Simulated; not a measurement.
# Au2Ag2Te8, PBE: a self-consistent calculation at fixed positions

Program: an electronic-structure code (development build), plane waves with its own PAW datasets. The cell is strained, with displaced atoms. It was generated, and needn't be a real material.

## Input

Lengths are in Å, energies in eV and positions fractional. Keys for the starting density, mixing and convergence are left out.

```yaml
crystal:
  lattice:
    - [-3.184064, -0.030229, 8.418465]
    - [0.000322, 4.476765, -0.016165]
    - [-9.07457, -0.000644, 0.069164]
  atoms:
    - { symbol: Au, position: [0.993911, 0.972856, 0.99513] }
    - { symbol: Au, position: [0.51811, 0.962198, 0.488534] }
    - { symbol: Ag, position: [0.266205, 0.503712, 0.229658] }
    - { symbol: Ag, position: [0.734565, 0.493958, 0.741548] }
    - { symbol: Te, position: [0.029033, 0.006234, 0.699586] }
    - { symbol: Te, position: [0.511244, 0.069946, 0.776258] }
    - { symbol: Te, position: [0.011505, 0.969505, 0.286508] }
    - { symbol: Te, position: [0.503358, 0.966485, 0.198269] }
    - { symbol: Te, position: [0.274854, 0.475313, 0.963155] }
    - { symbol: Te, position: [0.26957, 0.381188, 0.539299] }
    - { symbol: Te, position: [0.756374, 0.623745, 0.06476] }
    - { symbol: Te, position: [0.715807, 0.559598, 0.469474] }
kpoints:
  mp_grid: { grid: [2, 4, 2], shift: [0.0, 0.5, 0.5] }
magnetization:
  spin_polarized: false
scf:
  occupations: { method: fermi_dirac }
  lower_state_search: "off"
hamiltonian:
  pseudopotentials: { kind: paw }
  xc: pbe
basis:
  ecutwfc: 420
```

## Result

- Free energy: -97318.1872 eV per cell, -8109.8489 eV per atom (its zero depends on the PAW datasets)
- Energy extrapolated to zero smearing: -97318.1306 eV per cell
- Valence electrons: 204
- k-points at the start of the run: 8
- Spin: not polarised

Electrons near each atom are the smooth valence density's integral over a sphere (radii in Å: Au 1.40, Ag 1.40, Te 1.40). The spheres may overlap, only waves up to 11 Å⁻¹ are summed, and the values aren't ionic charges.

| Atom | Electrons |
|---|---|
| Au 1 | 17.93 |
| Au 2 | 18.00 |
| Ag 3 | 18.19 |
| Ag 4 | 18.08 |
| Te 5 | 14.11 |
| Te 6 | 14.10 |
| Te 7 | 13.99 |
| Te 8 | 14.10 |
| Te 9 | 14.10 |
| Te 10 | 14.05 |
| Te 11 | 14.15 |
| Te 12 | 14.15 |

Long-wave Fourier components of the smooth valence density, as its integral over the cell times exp(-iG·r), in electrons:

| h k l | d, Å | Re | Im |
|---|---|---|---|
| 0 0 1 | 8.463 | -0.32 | -2.05 |
| 1 0 0 | 8.394 | -10.3 | 0.27 |
| 1 0 1 | 7.455 | 4.06 | -3.56 |
| 1 0 -1 | 5.109 | 38.8 | -3.67 |
| 1 0 2 | 4.485 | -0.81 | 0.99 |
| 0 1 0 | 4.477 | 4.37 | 7.93 |
| 2 0 1 | 4.454 | 6.00 | 13.1 |
| 0 0 2 | 4.232 | -1.49 | -12.1 |
| 2 0 0 | 4.197 | -0.02 | -7.59 |
| 1 -1 0 | 3.962 | 29.5 | -2.79 |
| 0 1 1 | 3.961 | 15.3 | 7.31 |
| 0 1 -1 | 3.953 | -18.5 | 8.29 |
| 1 1 0 | 3.938 | -11.6 | 5.05 |
| 1 -1 1 | 3.845 | 36.9 | 2.08 |

This state isn't known to be the ground state.
